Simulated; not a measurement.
# Ba2I2F2, PBE: a self-consistent calculation at fixed positions

Program: an electronic-structure code (development build), plane waves with its own PAW datasets. The cell matches entry 9011175 of the Crystallography Open Database, at 1.044 times its volume per atom.

## Input

Lengths are in Å, energies in eV and positions fractional. Keys for the starting density, mixing and convergence are left out.

```yaml
crystal:
  lattice:
    - [4.721435, 0.0, 0.0]
    - [0.0, 4.721435, 0.0]
    - [0.0, 0.0, 8.077367]
  atoms:
    - { symbol: Ba, position: [0.25, 0.25, 0.1704] }
    - { symbol: Ba, position: [0.75, 0.75, 0.8296] }
    - { symbol: I, position: [0.25, 0.25, 0.6522] }
    - { symbol: I, position: [0.75, 0.75, 0.3478] }
    - { symbol: F, position: [0.75, 0.25, 0.0] }
    - { symbol: F, position: [0.25, 0.75, 0.0] }
kpoints:
  mp_grid: { grid: [4, 4, 3], shift: [0.0, 0.0, 0.5] }
magnetization:
  spin_polarized: false
scf:
  occupations: { method: fermi_dirac }
  lower_state_search: "off"
hamiltonian:
  pseudopotentials: { kind: paw }
  xc: pbe
basis:
  ecutwfc: 420
```

## Result

- Free energy: -28553.4588 eV per cell, -4758.9098 eV per atom (its zero depends on the PAW datasets)
- Energy extrapolated to zero smearing: -28553.4588 eV per cell
- Valence electrons: 68
- k-points at the start of the run: 12
- Spin: not polarised

Electrons near each atom are the smooth valence density's integral over a sphere (radii in Å: Ba 1.40, I 1.40, F 0.96). The spheres may overlap, only waves up to 11 Å⁻¹ are summed, and the values aren't ionic charges.

| Atom | Electrons |
|---|---|
| Ba 1 | 7.31 |
| Ba 2 | 7.31 |
| I 3 | 15.14 |
| I 4 | 15.14 |
| F 5 | 6.68 |
| F 6 | 6.68 |

Long-wave Fourier components of the smooth valence density, as its integral over the cell times exp(-iG·r), in electrons:

| h k l | d, Å | Re | Im |
|---|---|---|---|
| 0 0 1 | 8.077 | 3.48 | 0.00 |
| 0 1 1 | 4.076 | 11.4 | 0.00 |
| 0 1 -1 | 4.076 | -11.4 | 0.00 |
| 1 0 1 | 4.076 | 11.4 | 0.00 |
| 1 0 -1 | 4.076 | -11.4 | 0.00 |
| 0 0 2 | 4.039 | -1.64 | 0.00 |
| 1 1 0 | 3.339 | -18.6 | 0.00 |
| 1 -1 0 | 3.339 | 18.6 | 0.00 |
| 1 1 1 | 3.085 | 19.7 | 0.00 |
| 1 1 -1 | 3.085 | 19.7 | 0.00 |
| 1 -1 1 | 3.085 | -19.7 | 0.00 |
| 1 -1 -1 | 3.085 | -19.7 | 0.00 |
| 0 1 2 | 3.069 | -25.5 | 0.00 |
| 0 1 -2 | 3.069 | 25.5 | 0.00 |

This state isn't known to be the ground state.
